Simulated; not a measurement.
# O6Se4La4Co4, r2SCAN: a self-consistent calculation at fixed positions

Program: an electronic-structure code (development build), plane waves with its own PAW datasets. The cell is a crystal's, with a point defect. It was generated, and needn't be a real material.

## Input

Lengths are in Å, energies in eV and positions fractional. Keys for the starting density, mixing and convergence are left out.

```yaml
crystal:
  lattice:
    - [0.065768, 8.122422, -0.141619]
    - [4.068688, 0.032884, -0.019825]
    - [2.062765, -1.853924, -9.564312]
  atoms:
    - { symbol: O, position: [0.880942, 0.705009, 0.52369], spin: 0.0 }
    - { symbol: O, position: [0.380406, 0.73897, 0.503814], spin: 0.0 }
    - { symbol: O, position: [0.645474, 0.230481, 0.515427], spin: 0.0 }
    - { symbol: O, position: [0.13329, 0.265118, 0.500541], spin: 0.0 }
    - { symbol: O, position: [0.221043, 0.514326, 0.972945], spin: 0.0 }
    - { symbol: O, position: [0.751384, 0.517613, 0.997217], spin: 0.0 }
    - { symbol: Se, position: [0.91645, 0.11421, 0.810033], spin: 0.0 }
    - { symbol: La, position: [0.479702, 0.113638, 0.800069], spin: 0.0 }
    - { symbol: Se, position: [0.545298, 0.900564, 0.17608], spin: 0.0 }
    - { symbol: Se, position: [0.036612, 0.912499, 0.179688], spin: 0.0 }
    - { symbol: Co, position: [0.007914, 0.519326, 0.002674], spin: 3.0 }
    - { symbol: Co, position: [0.475274, 0.557282, 0.979492], spin: 3.0 }
    - { symbol: Co, position: [0.264327, 0.015763, 0.991548], spin: 3.0 }
    - { symbol: Co, position: [0.741175, 0.015765, 0.009102], spin: 3.0 }
    - { symbol: Se, position: [0.640597, 0.701093, 0.643211], spin: 0.0 }
    - { symbol: La, position: [0.175381, 0.687519, 0.633346], spin: 0.0 }
    - { symbol: La, position: [0.827937, 0.271273, 0.365544], spin: 0.0 }
    - { symbol: La, position: [0.345654, 0.290622, 0.384421], spin: 0.0 }
kpoints:
  mp_grid: { grid: [3, 5, 2], shift: [0.0, 0.5, 0.5] }
magnetization:
  spin_polarized: true
scf:
  occupations: { method: fermi_dirac, width: 0.0931 }
hamiltonian:
  pseudopotentials: { kind: paw }
  xc: r2scan
total_charge: 1
basis:
  ecutwfc: 500
```

## Result

- Free energy: -70929.2056 eV per cell, -3940.5114 eV per atom (its zero depends on the PAW datasets)
- Energy extrapolated to zero smearing: -70929.1183 eV per cell
- Valence electrons: 211
- k-points at the start of the run: 15
- Spin: collinear

Electrons near each atom are the smooth valence density's integral over a sphere (radii in Å: O 0.95, Se 1.40, La 1.40, Co 1.39). The spheres may overlap, only waves up to 11 Å⁻¹ are summed, and the values aren't ionic charges. The spin moments are the program's own, from other spheres that don't overlap.

| Atom | Electrons | Spin moment, μB |
|---|---|---|
| O 1 | 5.56 | 0.20 |
| O 2 | 5.71 | 0.05 |
| O 3 | 5.57 | 0.22 |
| O 4 | 5.71 | 0.01 |
| O 5 | 5.71 | 0.20 |
| O 6 | 5.63 | 0.25 |
| Se 7 | 14.91 | 0.05 |
| La 8 | 8.48 | -0.15 |
| Se 9 | 15.12 | 0.11 |
| Se 10 | 15.09 | 0.13 |
| Co 11 | 16.58 | 2.26 |
| Co 12 | 16.55 | 1.77 |
| Co 13 | 16.39 | 2.05 |
| Co 14 | 16.50 | 2.24 |
| Se 15 | 14.68 | 0.31 |
| La 16 | 8.28 | -0.01 |
| La 17 | 8.12 | 0.01 |
| La 18 | 8.26 | 0.01 |

Long-wave Fourier components of the smooth valence density, as its integral over the cell times exp(-iG·r), in electrons:

| h k l | d, Å | Re | Im |
|---|---|---|---|
| 0 0 1 | 9.585 | 45.9 | 5.87 |
| 1 0 0 | 7.997 | -2.83 | 8.25 |
| 1 0 -1 | 6.749 | 9.88 | 0.70 |
| 1 0 1 | 5.672 | -1.17 | -4.69 |
| 0 0 2 | 4.793 | 54.5 | -11.7 |
| 1 0 -2 | 4.471 | -10.5 | -14.3 |
| 2 0 0 | 3.999 | 11.7 | -4.26 |
| 0 1 1 | 3.987 | 13.7 | -7.60 |
| 0 1 0 | 3.972 | 15.9 | 12.6 |
| 2 0 -1 | 3.944 | 15.6 | 13.1 |
| 1 0 2 | 3.826 | 4.06 | -5.02 |
| 1 1 0 | 3.636 | 1.24 | -5.40 |
| 1 -1 -1 | 3.596 | 2.61 | 0.07 |
| 1 1 1 | 3.541 | 7.35 | 7.20 |

This state isn't known to be the ground state.
